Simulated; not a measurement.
# SnPY2H4, a composed functional: a self-consistent calculation at fixed positions

Program: an electronic-structure code (development build), plane waves with its own PAW datasets. The cell is a stack of two films. It was generated, and needn't be a real material.

## Input

Lengths are in Å, energies in eV and positions fractional. Keys for the starting density, mixing and convergence are left out.

```yaml
crystal:
  lattice:
    - [3.719681, 0.003082, -0.008182]
    - [1.862601, 3.370775, -0.023674]
    - [-0.020673, -0.055241, 9.491255]
  atoms:
    - { symbol: Sn, position: [0.202272, 0.885253, 0.277179] }
    - { symbol: P, position: [0.724599, 0.725138, 0.068196] }
    - { symbol: "Y", position: [0.371437, 0.683491, 0.524206] }
    - { symbol: "Y", position: [0.630802, 0.068549, 0.829813] }
    - { symbol: H, position: [0.666537, 0.06875, 0.587906] }
    - { symbol: H, position: [0.984045, 0.386254, 0.892205] }
    - { symbol: H, position: [0.023791, 0.366866, 0.421538] }
    - { symbol: H, position: [0.33224, 0.732983, 0.738769] }
kpoints:
  mp_grid: { grid: [6, 5, 2], shift: [0.0, 0.5, 0.0] }
magnetization:
  spin_polarized: false
scf:
  occupations: { method: methfessel_paxton, width: 0.0161 }
  lower_state_search: "off"
hamiltonian:
  pseudopotentials: { kind: paw }
  xc: { exchange: { pbe: 0.28, rpw86: 0.72 }, correlation: pbe }
basis:
  ecutwfc: 420
```

## Result

- Free energy: -14642.0414 eV per cell, -1830.2552 eV per atom (its zero depends on the PAW datasets)
- Energy extrapolated to zero smearing: -14642.0414 eV per cell
- Valence electrons: 45
- k-points at the start of the run: 32
- Spin: not polarised

Electrons near each atom are the smooth valence density's integral over a sphere (radii in Å: Sn 1.40, P 1.39, Y 1.40, H 0.66). The spheres may overlap, only waves up to 11 Å⁻¹ are summed, and the values aren't ionic charges.

| Atom | Electrons |
|---|---|
| Sn 1 | 12.35 |
| P 2 | 4.38 |
| Y 3 | 9.11 |
| Y 4 | 8.92 |
| H 5 | 0.70 |
| H 6 | 0.67 |
| H 7 | 0.65 |
| H 8 | 0.71 |

Long-wave Fourier components of the smooth valence density, as its integral over the cell times exp(-iG·r), in electrons:

| h k l | d, Å | Re | Im |
|---|---|---|---|
| 0 0 1 | 9.491 | -4.16 | -2.88 |
| 0 0 2 | 4.745 | -4.57 | 5.94 |
| 0 1 0 | 3.369 | 8.89 | 10.5 |
| 1 1 0 | 3.259 | 8.54 | -2.29 |
| 1 0 0 | 3.254 | -4.93 | -6.24 |
| 0 1 -1 | 3.187 | -4.39 | -3.14 |
| 0 0 3 | 3.164 | -5.91 | 7.32 |
| 0 1 1 | 3.163 | 9.95 | -6.90 |
| 1 1 -1 | 3.091 | 0.01 | 10.3 |
| 1 0 1 | 3.080 | -8.23 | 2.03 |
| 1 0 -1 | 3.077 | 11.2 | 15.0 |
| 1 1 1 | 3.073 | -17.2 | -2.53 |
| 0 1 -2 | 2.762 | -12.5 | -4.63 |
| 0 1 2 | 2.732 | -6.50 | 5.14 |

This state isn't known to be the ground state.
